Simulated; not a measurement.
# SmCo5, a composed functional: a self-consistent calculation at fixed positions

Program: an electronic-structure code (development build), plane waves with its own PAW datasets. The cell is strained, with displaced atoms. It was generated, and needn't be a real material.

## Input

Lengths are in Å, energies in eV and positions fractional. Keys for the starting density, mixing and convergence are left out.

```yaml
crystal:
  lattice:
    - [5.260833, -0.031232, 0.181011]
    - [-2.657464, 4.330733, -0.148793]
    - [0.143449, -0.053338, 3.986358]
  atoms:
    - { symbol: Sm, position: [0.98891, 0.007502, 0.045651] }
    - { symbol: Co, position: [0.319037, 0.661978, 0.976667] }
    - { symbol: Co, position: [0.654385, 0.315235, 0.968982] }
    - { symbol: Co, position: [0.474062, 0.977715, 0.548132] }
    - { symbol: Co, position: [0.50521, 0.511227, 0.519404] }
    - { symbol: Co, position: [0.969497, 0.477322, 0.455591] }
kpoints:
  mp_grid: { grid: [4, 4, 5], shift: [0.0, 0.5, 0.5] }
magnetization:
  spin_polarized: false
scf:
  occupations: { method: fermi_dirac }
  lower_state_search: standard
hamiltonian:
  pseudopotentials: { kind: paw }
  xc: { exchange: r2scan, correlation: pbe }
basis:
  ecutwfc: 500
```

## Result

- Free energy: -33903.2694 eV per cell, -5650.5449 eV per atom (its zero depends on the PAW datasets)
- Energy extrapolated to zero smearing: -33902.9856 eV per cell
- Valence electrons: 101
- k-points at the start of the run: 40
- Spin: not polarised

Electrons near each atom are the smooth valence density's integral over a sphere (radii in Å: Sm 1.40, Co 1.39). The spheres may overlap, only waves up to 11 Å⁻¹ are summed, and the values aren't ionic charges.

| Atom | Electrons |
|---|---|
| Sm 1 | 13.69 |
| Co 2 | 16.80 |
| Co 3 | 16.78 |
| Co 4 | 16.88 |
| Co 5 | 16.69 |
| Co 6 | 16.72 |

Long-wave Fourier components of the smooth valence density, as its integral over the cell times exp(-iG·r), in electrons:

| h k l | d, Å | Re | Im |
|---|---|---|---|
| 1 -1 0 | 4.507 | -19.0 | 0.68 |
| 1 0 0 | 4.464 | -17.6 | 0.50 |
| 0 1 0 | 4.314 | -16.6 | -0.52 |
| 0 0 1 | 3.978 | -2.84 | 3.79 |
| 1 -1 1 | 3.098 | 7.34 | -2.27 |
| 1 0 1 | 3.040 | 9.71 | -14.7 |
| 0 1 -1 | 2.963 | 9.82 | -3.20 |
| 1 0 -1 | 2.904 | 7.21 | 11.7 |
| 0 1 1 | 2.887 | 8.46 | -0.67 |
| 1 -1 -1 | 2.879 | 5.45 | 4.64 |
| 2 -1 0 | 2.625 | 18.9 | 2.88 |
| 1 -2 0 | 2.534 | 18.4 | -1.16 |
| 1 1 0 | 2.511 | 19.1 | -4.64 |
| 2 -1 1 | 2.265 | 35.7 | 10.2 |

This state isn't known to be the ground state.
